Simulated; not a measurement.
# Bi4I2O8Se2, PBE: a self-consistent calculation at fixed positions

Program: an electronic-structure code (development build), plane waves with its own PAW datasets. The cell is disordered. It was generated, and needn't be a real material.

## Input

Lengths are in Å, energies in eV and positions fractional. Keys for the starting density, mixing and convergence are left out.

```yaml
crystal:
  lattice:
    - [6.433366, 0.296342, -2.040649]
    - [-0.458552, 7.029089, -0.053502]
    - [0.375855, -0.289967, 6.683501]
  atoms:
    - { symbol: Bi, position: [0.191517, 0.595967, 0.371441] }
    - { symbol: Bi, position: [0.174581, 0.270837, 0.862778] }
    - { symbol: Bi, position: [0.761725, 0.606632, 0.540259] }
    - { symbol: Bi, position: [0.4751, 0.914609, 0.705861] }
    - { symbol: I, position: [0.151176, 0.724819, 0.912573] }
    - { symbol: I, position: [0.227448, 0.145366, 0.336135] }
    - { symbol: O, position: [0.477886, 0.837596, 0.310466] }
    - { symbol: O, position: [0.586897, 0.265783, 0.554643] }
    - { symbol: O, position: [0.910212, 0.977344, 0.707831] }
    - { symbol: O, position: [0.521001, 0.07881, 0.157403] }
    - { symbol: O, position: [0.475229, 0.374682, 0.211995] }
    - { symbol: O, position: [0.966255, 0.893646, 0.424802] }
    - { symbol: O, position: [0.880204, 0.24171, 0.508951] }
    - { symbol: O, position: [0.843072, 0.732044, 0.08214] }
    - { symbol: Se, position: [0.606605, 0.437913, 0.905187] }
    - { symbol: Se, position: [0.829616, 0.103877, 0.028579] }
kpoints:
  mp_grid: { grid: [3, 3, 3], shift: [0.0, 0.5, 0.0] }
magnetization:
  spin_polarized: false
scf:
  occupations: { method: fermi_dirac }
  lower_state_search: "off"
hamiltonian:
  pseudopotentials: { kind: paw }
  xc: pbe
basis:
  ecutwfc: 420
```

## Result

- Free energy: -80061.3982 eV per cell, -5003.8374 eV per atom (its zero depends on the PAW datasets)
- Energy extrapolated to zero smearing: -80061.2233 eV per cell
- Valence electrons: 174
- k-points at the start of the run: 14
- Spin: not polarised

Electrons near each atom are the smooth valence density's integral over a sphere (radii in Å: Bi 1.40, I 1.40, O 0.95, Se 1.40). The spheres may overlap, only waves up to 11 Å⁻¹ are summed, and the values aren't ionic charges.

| Atom | Electrons |
|---|---|
| Bi 1 | 12.55 |
| Bi 2 | 12.55 |
| Bi 3 | 12.48 |
| Bi 4 | 12.58 |
| I 5 | 14.98 |
| I 6 | 14.88 |
| O 7 | 5.33 |
| O 8 | 5.29 |
| O 9 | 5.31 |
| O 10 | 5.25 |
| O 11 | 5.32 |
| O 12 | 5.29 |
| O 13 | 5.26 |
| O 14 | 5.30 |
| Se 15 | 14.57 |
| Se 16 | 14.59 |

Long-wave Fourier components of the smooth valence density, as its integral over the cell times exp(-iG·r), in electrons:

| h k l | d, Å | Re | Im |
|---|---|---|---|
| 0 1 0 | 7.030 | 6.83 | -5.55 |
| 1 0 0 | 6.539 | 0.97 | -2.59 |
| 0 0 1 | 6.476 | 4.78 | 3.08 |
| 1 0 -1 | 5.317 | 13.0 | 3.20 |
| 0 1 -1 | 4.913 | 5.50 | -3.54 |
| 1 -1 0 | 4.862 | 3.98 | -8.67 |
| 1 1 0 | 4.717 | 7.85 | 6.55 |
| 0 1 1 | 4.626 | -4.35 | -11.1 |
| 1 1 -1 | 4.292 | 10.0 | 9.44 |
| 1 -1 -1 | 4.191 | -0.75 | 8.41 |
| 1 0 1 | 4.114 | -9.87 | 2.97 |
| 1 -1 1 | 3.643 | 0.02 | 0.15 |
| 0 2 0 | 3.515 | -9.45 | -14.0 |
| 1 1 1 | 3.465 | 25.2 | 21.3 |

This state isn't known to be the ground state.
